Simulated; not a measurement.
# Pd4S8, r2SCAN: a self-consistent calculation at fixed positions

Program: an electronic-structure code (development build), plane waves with its own PAW datasets. The cell is a known structure type with other elements put in, then strained and with its atoms displaced. It was generated, and needn't be a real material.

## Input

Lengths are in Å, energies in eV and positions fractional. Keys for the starting density, mixing and convergence are left out.

```yaml
crystal:
  lattice:
    - [5.341629, -0.002835, 0.005737]
    - [-0.002875, 5.420994, 0.009969]
    - [0.007693, 0.013184, 7.19392]
  atoms:
    - { symbol: Pd, position: [0.99682, 0.995202, 0.982156] }
    - { symbol: Pd, position: [0.506067, 0.026677, 0.49127] }
    - { symbol: Pd, position: [0.494536, 0.462112, 0.015354] }
    - { symbol: Pd, position: [0.020056, 0.485675, 0.492211] }
    - { symbol: S, position: [0.391651, 0.385053, 0.416995] }
    - { symbol: S, position: [0.107809, 0.578685, 0.907028] }
    - { symbol: S, position: [0.908026, 0.118843, 0.577022] }
    - { symbol: S, position: [0.631825, 0.850571, 0.112329] }
    - { symbol: S, position: [0.594913, 0.605564, 0.594192] }
    - { symbol: S, position: [0.904471, 0.388391, 0.0808] }
    - { symbol: S, position: [0.100086, 0.888429, 0.436971] }
    - { symbol: S, position: [0.406783, 0.121405, 0.885005] }
kpoints:
  mp_grid: { grid: [4, 4, 3], shift: [0.5, 0.0, 0.5] }
magnetization:
  spin_polarized: false
scf:
  occupations: { method: fermi_dirac }
  lower_state_search: "off"
hamiltonian:
  pseudopotentials: { kind: paw }
  xc: r2scan
basis:
  ecutwfc: 500
```

## Result

- Free energy: -35190.7807 eV per cell, -2932.5651 eV per atom (its zero depends on the PAW datasets)
- Energy extrapolated to zero smearing: -35190.7386 eV per cell
- Valence electrons: 120
- k-points at the start of the run: 24
- Spin: not polarised

Electrons near each atom are the smooth valence density's integral over a sphere (radii in Å: Pd 1.40, S 1.32). The spheres may overlap, only waves up to 11 Å⁻¹ are summed, and the values aren't ionic charges.

| Atom | Electrons |
|---|---|
| Pd 1 | 17.51 |
| Pd 2 | 17.74 |
| Pd 3 | 17.79 |
| Pd 4 | 17.87 |
| S 5 | 5.95 |
| S 6 | 5.71 |
| S 7 | 5.95 |
| S 8 | 5.34 |
| S 9 | 5.47 |
| S 10 | 5.78 |
| S 11 | 5.85 |
| S 12 | 5.45 |

Long-wave Fourier components of the smooth valence density, as its integral over the cell times exp(-iG·r), in electrons:

| h k l | d, Å | Re | Im |
|---|---|---|---|
| 0 0 1 | 7.194 | -1.53 | -0.35 |
| 0 1 0 | 5.421 | -1.34 | -7.80 |
| 1 0 0 | 5.342 | 0.51 | -1.52 |
| 0 1 1 | 4.337 | -0.61 | 3.41 |
| 0 1 -1 | 4.322 | -1.89 | -1.94 |
| 1 0 1 | 4.293 | 1.73 | 4.79 |
| 1 0 -1 | 4.284 | -0.78 | -0.66 |
| 1 -1 0 | 3.807 | 1.81 | -0.63 |
| 1 1 0 | 3.803 | -0.84 | 7.43 |
| 0 0 2 | 3.597 | 62.6 | 2.80 |
| 1 1 1 | 3.368 | 37.0 | 2.73 |
| 1 -1 -1 | 3.366 | 37.2 | -3.65 |
| 1 -1 1 | 3.363 | 38.9 | -2.18 |
| 1 1 -1 | 3.356 | 36.4 | -0.81 |

This state isn't known to be the ground state.
